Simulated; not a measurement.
# H8Be8, a composed functional: a self-consistent calculation at fixed positions

Program: an electronic-structure code (development build), plane waves with its own PAW datasets. The cell is a known structure type with other elements put in, at an estimated volume. It was generated, and needn't be a real material.

## Input

Lengths are in Å, energies in eV and positions fractional. Keys for the starting density, mixing and convergence are left out.

```yaml
crystal:
  lattice:
    - [-2.719326, 3.969474, 2.940321]
    - [3.188854, -3.969474, 2.940321]
    - [2.719326, 3.969474, -2.940321]
  atoms:
    - { symbol: H, position: [0.2321, 0.4986, 0.9265] }
    - { symbol: H, position: [0.4279, 0.0014, 0.2335] }
    - { symbol: H, position: [0.7679, 0.5014, 0.0735] }
    - { symbol: H, position: [0.5721, 0.9986, 0.7665] }
    - { symbol: H, position: [0.4376, 0.5198, 0.2794] }
    - { symbol: H, position: [0.7596, 0.9802, 0.4178] }
    - { symbol: H, position: [0.5624, 0.4802, 0.7206] }
    - { symbol: H, position: [0.2404, 0.0198, 0.5822] }
    - { symbol: Be, position: [0.2282, 0.4942, 0.7334] }
    - { symbol: Be, position: [0.2392, 0.0058, 0.234] }
    - { symbol: Be, position: [0.7718, 0.5058, 0.2666] }
    - { symbol: Be, position: [0.7608, 0.9942, 0.766] }
    - { symbol: Be, position: [0.2494, 0.5256, 0.2796] }
    - { symbol: Be, position: [0.754, 0.9744, 0.2238] }
    - { symbol: Be, position: [0.7506, 0.4744, 0.7204] }
    - { symbol: Be, position: [0.246, 0.0256, 0.7762] }
kpoints:
  mp_grid: { grid: [4, 4, 4], shift: [0.5, 0.5, 0.5] }
magnetization:
  spin_polarized: false
scf:
  occupations: { method: fermi_dirac }
  lower_state_search: "off"
hamiltonian:
  pseudopotentials: { kind: paw }
  xc: { exchange: r2scan, correlation: pbesol }
basis:
  ecutwfc: 500
```

## Result

- Free energy: -858.8199 eV per cell, -53.6762 eV per atom (its zero depends on the PAW datasets)
- Energy extrapolated to zero smearing: -858.7569 eV per cell
- Valence electrons: 24
- k-points at the start of the run: 22
- Spin: not polarised

Electrons near each atom are the smooth valence density's integral over a sphere (radii in Å: H 0.66, Be 1.31). The spheres may overlap, only waves up to 11 Å⁻¹ are summed, and the values aren't ionic charges.

| Atom | Electrons |
|---|---|
| H 1 | 0.86 |
| H 2 | 0.86 |
| H 3 | 0.86 |
| H 4 | 0.86 |
| H 5 | 0.86 |
| H 6 | 0.86 |
| H 7 | 0.86 |
| H 8 | 0.86 |
| Be 9 | 1.98 |
| Be 10 | 1.98 |
| Be 11 | 1.98 |
| Be 12 | 1.98 |
| Be 13 | 1.97 |
| Be 14 | 1.97 |
| Be 15 | 1.97 |
| Be 16 | 1.97 |

Long-wave Fourier components of the smooth valence density, as its integral over the cell times exp(-iG·r), in electrons:

| h k l | d, Å | Re | Im |
|---|---|---|---|
| 0 0 1 | 4.730 | -0.21 | 0.00 |
| 1 -1 0 | 4.730 | 0.21 | 0.00 |
| 1 0 0 | 4.725 | -2.26 | 0.00 |
| 0 1 -1 | 4.725 | -2.26 | 0.00 |
| 1 -1 1 | 3.970 | -0.45 | 0.00 |
| 1 -1 -1 | 2.945 | -0.93 | 0.00 |
| 1 1 -1 | 2.940 | 0.12 | 0.00 |
| 1 0 1 | 2.928 | 0.41 | 0.00 |
| 1 -2 1 | 2.928 | -0.41 | 0.00 |
| 0 1 1 | 2.574 | -1.47 | 0.00 |
| 1 -2 0 | 2.574 | -1.47 | 0.00 |
| 0 2 -1 | 2.572 | 0.27 | 0.00 |
| 1 1 0 | 2.572 | -0.27 | 0.00 |
| 2 -1 -1 | 2.430 | 2.41 | 0.00 |

This state isn't known to be the ground state.
